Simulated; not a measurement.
# MoO3Ba, r2SCAN: a self-consistent calculation at fixed positions

Program: an electronic-structure code (development build), plane waves with its own PAW datasets. The cell is a known structure type with other elements put in, at an estimated volume. It was generated, and needn't be a real material.

## Input

Lengths are in Å, energies in eV and positions fractional. Keys for the starting density, mixing and convergence are left out.

```yaml
crystal:
  lattice:
    - [4.059355, 0.0, 0.0]
    - [0.0, 4.059355, 0.0]
    - [0.0, 0.0, 4.059355]
  atoms:
    - { symbol: Mo, position: [0.5, 0.5, 0.5] }
    - { symbol: O, position: [0.5, 0.5, 0.0] }
    - { symbol: O, position: [0.0, 0.5, 0.5] }
    - { symbol: O, position: [0.5, 0.0, 0.5] }
    - { symbol: Ba, position: [0.0, 0.0, 0.0] }
kpoints:
  mp_grid: { grid: [5, 5, 5], shift: [0.5, 0.5, 0.5] }
magnetization:
  spin_polarized: false
scf:
  occupations: { method: fermi_dirac }
  lower_state_search: "off"
hamiltonian:
  pseudopotentials: { kind: paw }
  xc: r2scan
basis:
  ecutwfc: 500
```

## Result

- Free energy: -12643.0525 eV per cell, -2528.6105 eV per atom (its zero depends on the PAW datasets)
- Energy extrapolated to zero smearing: -12642.9889 eV per cell
- Valence electrons: 42
- k-points at the start of the run: 10
- Spin: not polarised

Electrons near each atom are the smooth valence density's integral over a sphere (radii in Å: Mo 1.40, O 0.95, Ba 1.40). The spheres may overlap, only waves up to 11 Å⁻¹ are summed, and the values aren't ionic charges.

| Atom | Electrons |
|---|---|
| Mo 1 | 13.08 |
| O 2 | 5.76 |
| O 3 | 5.76 |
| O 4 | 5.76 |
| Ba 5 | 7.41 |

Long-wave Fourier components of the smooth valence density, as its integral over the cell times exp(-iG·r), in electrons:

| h k l | d, Å | Re | Im |
|---|---|---|---|
| 0 0 1 | 4.059 | -9.56 | 0.00 |
| 0 1 0 | 4.059 | -9.56 | 0.00 |
| 1 0 0 | 4.059 | -9.56 | 0.00 |
| 0 1 1 | 2.870 | 5.98 | 0.00 |
| 0 1 -1 | 2.870 | 5.98 | 0.00 |
| 1 0 1 | 2.870 | 5.98 | 0.00 |
| 1 0 -1 | 2.870 | 5.98 | 0.00 |
| 1 1 0 | 2.870 | 5.98 | 0.00 |
| 1 -1 0 | 2.870 | 5.98 | 0.00 |
| 1 1 1 | 2.344 | 7.29 | 0.00 |
| 1 1 -1 | 2.344 | 7.29 | 0.00 |
| 1 -1 1 | 2.344 | 7.29 | 0.00 |
| 1 -1 -1 | 2.344 | 7.29 | 0.00 |
| 0 0 2 | 2.030 | 14.7 | 0.00 |

This state isn't known to be the ground state.
